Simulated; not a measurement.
# K2Be, r2SCAN: a self-consistent calculation at fixed positions

Program: an electronic-structure code (development build), plane waves with its own PAW datasets. The cell is a known structure type with other elements put in, then strained and with its atoms displaced. It was generated, and needn't be a real material.

## Input

Lengths are in Å, energies in eV and positions fractional. Keys for the starting density, mixing and convergence are left out.

```yaml
crystal:
  lattice:
    - [0.056219, 3.594747, 3.542764]
    - [3.529692, 0.025228, 3.573755]
    - [3.498144, 3.59419, 0.056776]
  atoms:
    - { symbol: K, position: [0.282644, 0.228857, 0.25104] }
    - { symbol: K, position: [0.726305, 0.768742, 0.729439] }
    - { symbol: Be, position: [0.980439, 0.004292, 0.025844] }
kpoints:
  mp_grid: { grid: [5, 5, 5], shift: [0.5, 0.5, 0.0] }
magnetization:
  spin_polarized: false
scf:
  occupations: { method: cold, width: 0.0106 }
  lower_state_search: "off"
hamiltonian:
  pseudopotentials: { kind: paw }
  xc: r2scan
basis:
  ecutwfc: 500
```

## Result

- Free energy: -3174.8756 eV per cell, -1058.2919 eV per atom (its zero depends on the PAW datasets)
- Energy extrapolated to zero smearing: -3174.8756 eV per cell
- Valence electrons: 20
- k-points at the start of the run: 63
- Spin: not polarised

Electrons near each atom are the smooth valence density's integral over a sphere (radii in Å: K 1.40, Be 1.31). The spheres may overlap, only waves up to 11 Å⁻¹ are summed, and the values aren't ionic charges.

| Atom | Electrons |
|---|---|
| K 1 | 7.92 |
| K 2 | 7.92 |
| Be 3 | 1.43 |

Long-wave Fourier components of the smooth valence density, as its integral over the cell times exp(-iG·r), in electrons:

| h k l | d, Å | Re | Im |
|---|---|---|---|
| 1 1 1 | 4.132 | 2.50 | -0.01 |
| 0 1 0 | 4.093 | 2.55 | -0.02 |
| 1 0 0 | 4.044 | -1.15 | 0.20 |
| 0 0 1 | 4.043 | 0.16 | -0.23 |
| 1 0 1 | 3.582 | -10.3 | -0.39 |
| 1 1 0 | 3.529 | -10.6 | 0.29 |
| 0 1 1 | 3.485 | -10.5 | -0.89 |
| 2 1 1 | 2.523 | 8.28 | 0.12 |
| 1 2 1 | 2.511 | 8.57 | 0.39 |
| 1 1 2 | 2.506 | 8.35 | 0.80 |
| 0 1 -1 | 2.505 | 8.39 | -0.41 |
| 1 -1 0 | 2.489 | 8.10 | -0.25 |
| 1 0 -1 | 2.449 | 8.23 | -0.67 |
| 2 1 2 | 2.165 | -2.40 | -0.19 |

This state isn't known to be the ground state.
